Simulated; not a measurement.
# HgO3Ti, PBE0: a self-consistent calculation at fixed positions

Program: an electronic-structure code (development build), plane waves with its own PAW datasets. The cell is a known structure type with other elements put in, at an estimated volume. It was generated, and needn't be a real material.

## Input

Lengths are in Å, energies in eV and positions fractional. Keys for the starting density, mixing and convergence are left out.

```yaml
crystal:
  lattice:
    - [2.866279, 2.869686, 0.0]
    - [2.866279, -2.869686, 0.0]
    - [0.0, 0.0, -4.023497]
  atoms:
    - { symbol: Hg, position: [0.0, 0.0, 0.0] }
    - { symbol: O, position: [0.482, 0.038, 0.5] }
    - { symbol: O, position: [0.962, 0.518, 0.5] }
    - { symbol: O, position: [0.48, 0.52, 0.0] }
    - { symbol: Ti, position: [0.469, 0.531, 0.5], spin: 1.0 }
kpoints:
  mp_grid: { grid: [3, 3, 3], shift: [0, 0, 0] }
magnetization:
  spin_polarized: true
scf:
  occupations: { method: fermi_dirac, width: 0.0445 }
hamiltonian:
  pseudopotentials: { kind: paw }
  xc: pbe0
basis:
  ecutwfc: 420
```

## Result

The hybrid ran on the mesh above. Its free energy and density were then corrected to a 5×5×5 mesh, by adding the change that a PBE run showed between the two meshes.

- Free energy: -18015.4996 eV per cell, -3603.0999 eV per atom (its zero depends on the PAW datasets)
- Valence electrons: 50
- k-points at the start of the run: 8
- Spin: collinear
- Total spin moment of the cell: about -0.1 μB

Electrons near each atom are the smooth valence density's integral over a sphere (radii in Å: Hg 1.40, O 0.95, Ti 1.40). The spheres may overlap, only waves up to 11 Å⁻¹ are summed, and the values aren't ionic charges. The spin moments are the program's own, from other spheres that don't overlap.

| Atom | Electrons | Spin moment, μB |
|---|---|---|
| Hg 1 | 18.11 | 0.00 |
| O 2 | 5.63 | -0.05 |
| O 3 | 5.63 | -0.05 |
| O 4 | 5.65 | 0.01 |
| Ti 5 | 11.32 | 0.01 |

Long-wave Fourier components of the smooth valence density, as its integral over the cell times exp(-iG·r), in electrons:

| h k l | d, Å | Re | Im |
|---|---|---|---|
| 0 1 0 | 4.056 | 1.38 | 1.67 |
| 1 0 0 | 4.056 | 1.38 | -1.67 |
| 0 0 1 | 4.024 | 1.32 | 0.00 |
| 1 -1 0 | 2.870 | 14.3 | 0.62 |
| 1 1 0 | 2.866 | 14.4 | 0.00 |
| 0 1 1 | 2.856 | 14.3 | -0.21 |
| 0 1 -1 | 2.856 | 14.3 | -0.21 |
| 1 0 1 | 2.856 | 14.3 | 0.21 |
| 1 0 -1 | 2.856 | 14.3 | 0.21 |
| 1 -1 1 | 2.336 | 14.9 | 1.28 |
| 1 -1 -1 | 2.336 | 14.9 | 1.28 |
| 1 1 1 | 2.334 | 15.0 | 0.00 |
| 1 1 -1 | 2.334 | 15.0 | 0.00 |
| 0 2 0 | 2.028 | 21.2 | -4.68 |

This state isn't known to be the ground state. A hybrid can settle in a wrong state on a partly filled d or f shell, so these values are doubtful.
